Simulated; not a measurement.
# O6Pb2TeMg, a composed functional: a self-consistent calculation at fixed positions

Program: an electronic-structure code (development build), plane waves with its own PAW datasets. The cell is strained, with displaced atoms. It was generated, and needn't be a real material.

## Input

Lengths are in Å, energies in eV and positions fractional. Keys for the starting density, mixing and convergence are left out.

```yaml
crystal:
  lattice:
    - [0.035949, 3.792908, 4.099693]
    - [3.831006, 0.016198, 4.119443]
    - [3.923052, 3.904704, -0.075848]
  atoms:
    - { symbol: O, position: [0.742891, 0.269128, 0.248105] }
    - { symbol: O, position: [0.267857, 0.722676, 0.25389] }
    - { symbol: O, position: [0.261425, 0.742035, 0.73224] }
    - { symbol: O, position: [0.746511, 0.250814, 0.74736] }
    - { symbol: O, position: [0.273876, 0.260627, 0.724942] }
    - { symbol: O, position: [0.742497, 0.747711, 0.242253] }
    - { symbol: Pb, position: [0.239073, 0.25572, 0.259998] }
    - { symbol: Pb, position: [0.747473, 0.756734, 0.752652] }
    - { symbol: Te, position: [0.50492, 0.487547, 0.502557] }
    - { symbol: Mg, position: [0.991057, 0.0211, 0.989153] }
kpoints:
  mp_grid: { grid: [3, 3, 2], shift: [0, 0, 0] }
magnetization:
  spin_polarized: false
scf:
  occupations: { method: fermi_dirac }
hamiltonian:
  pseudopotentials: { kind: paw }
  xc: { preset: r2scan0, exx: 0.386 }
basis:
  ecutwfc: 500
```

## Result

The hybrid ran on the mesh above. Its free energy and density were then corrected to a 4×4×4 mesh, by adding the change that an r2SCAN run showed between the two meshes.

- Free energy: -36161.5560 eV per cell, -3616.1556 eV per atom (its zero depends on the PAW datasets)
- Valence electrons: 90
- k-points at the start of the run: 10
- Spin: not polarised

Electrons near each atom are the smooth valence density's integral over a sphere (radii in Å: O 0.95, Pb 1.40, Te 1.40, Mg 1.40). The spheres may overlap, only waves up to 11 Å⁻¹ are summed, and the values aren't ionic charges.

| Atom | Electrons |
|---|---|
| O 1 | 5.90 |
| O 2 | 5.86 |
| O 3 | 5.85 |
| O 4 | 5.89 |
| O 5 | 5.84 |
| O 6 | 5.74 |
| Pb 7 | 11.73 |
| Pb 8 | 11.73 |
| Te 9 | 15.70 |
| Mg 10 | 9.88 |

Long-wave Fourier components of the smooth valence density, as its integral over the cell times exp(-iG·r), in electrons:

| h k l | d, Å | Re | Im |
|---|---|---|---|
| 0 0 1 | 4.661 | -5.59 | 0.61 |
| 1 1 1 | 4.547 | -5.51 | -0.45 |
| 0 1 0 | 4.513 | -5.90 | -1.97 |
| 1 0 0 | 4.483 | -5.49 | 0.94 |
| 1 1 0 | 4.146 | 10.8 | 0.58 |
| 0 1 1 | 3.857 | 10.6 | 2.91 |
| 1 0 1 | 3.838 | 10.5 | 1.95 |
| 0 1 -1 | 2.850 | 20.9 | -1.05 |
| 1 0 -1 | 2.843 | 21.1 | 2.58 |
| 1 2 1 | 2.805 | 20.5 | 0.17 |
| 2 1 1 | 2.784 | 20.6 | 0.76 |
| 1 1 2 | 2.767 | 20.2 | -0.26 |
| 1 -1 0 | 2.677 | 19.7 | 2.12 |
| 1 1 -1 | 2.500 | 0.37 | -1.67 |

This state isn't known to be the ground state.
